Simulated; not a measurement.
# Ir4Cd2, a composed functional: a self-consistent calculation at fixed positions

Program: an electronic-structure code (development build), plane waves with its own PAW datasets. The cell is a known structure type with other elements put in, at an estimated volume. It was generated, and needn't be a real material.

## Input

Lengths are in Å, energies in eV and positions fractional. Keys for the starting density, mixing and convergence are left out.

```yaml
crystal:
  lattice:
    - [0.0, 3.736292, 3.736292]
    - [3.736292, 0.0, 3.736292]
    - [3.736292, 3.736292, 0.0]
  atoms:
    - { symbol: Ir, position: [0.625, 0.625, 0.625] }
    - { symbol: Ir, position: [0.125, 0.625, 0.625] }
    - { symbol: Ir, position: [0.625, 0.625, 0.125] }
    - { symbol: Ir, position: [0.625, 0.125, 0.625] }
    - { symbol: Cd, position: [0.0, 0.0, 0.0] }
    - { symbol: Cd, position: [0.25, 0.25, 0.25] }
kpoints:
  mp_grid: { grid: [3, 3, 3], shift: [0, 0, 0] }
magnetization:
  spin_polarized: false
scf:
  occupations: { method: gaussian, width: 0.0765 }
hamiltonian:
  pseudopotentials: { kind: paw }
  xc: { preset: r2scan0, exx: 0.165 }
basis:
  ecutwfc: 500
```

## Result

The hybrid ran on the mesh above. Its free energy and density were then corrected to a 4×4×4 mesh, by adding the change that an r2SCAN run showed between the two meshes.

- Free energy: -64318.8527 eV per cell, -10719.8088 eV per atom (its zero depends on the PAW datasets)
- Valence electrons: 108
- k-points at the start of the run: 4
- Spin: not polarised

Electrons near each atom are the smooth valence density's integral over a sphere (radii in Å: Ir 1.40, Cd 1.40). The spheres may overlap, only waves up to 11 Å⁻¹ are summed, and the values aren't ionic charges.

| Atom | Electrons |
|---|---|
| Ir 1 | 16.10 |
| Ir 2 | 16.10 |
| Ir 3 | 16.10 |
| Ir 4 | 16.10 |
| Cd 5 | 18.61 |
| Cd 6 | 18.61 |

Long-wave Fourier components of the smooth valence density, as its integral over the cell times exp(-iG·r), in electrons:

| h k l | d, Å | Re | Im |
|---|---|---|---|
| 0 1 0 | 4.314 | -2.14 | 2.14 |
| 1 0 0 | 4.314 | -2.14 | 2.14 |
| 1 1 1 | 4.314 | -2.14 | -2.14 |
| 0 0 1 | 4.314 | -2.14 | 2.14 |
| 0 1 -1 | 2.642 | 24.3 | 0.00 |
| 1 0 -1 | 2.642 | 24.3 | 0.00 |
| 1 1 2 | 2.642 | 24.3 | 0.00 |
| 1 2 1 | 2.642 | 24.3 | 0.00 |
| 1 -1 0 | 2.642 | 24.3 | 0.00 |
| 2 1 1 | 2.642 | 24.3 | 0.00 |
| 0 1 2 | 2.253 | 20.5 | 20.5 |
| 0 2 1 | 2.253 | 20.5 | 20.5 |
| 1 0 2 | 2.253 | 20.5 | 20.5 |
| 1 2 2 | 2.253 | 20.5 | -20.5 |

This state isn't known to be the ground state.
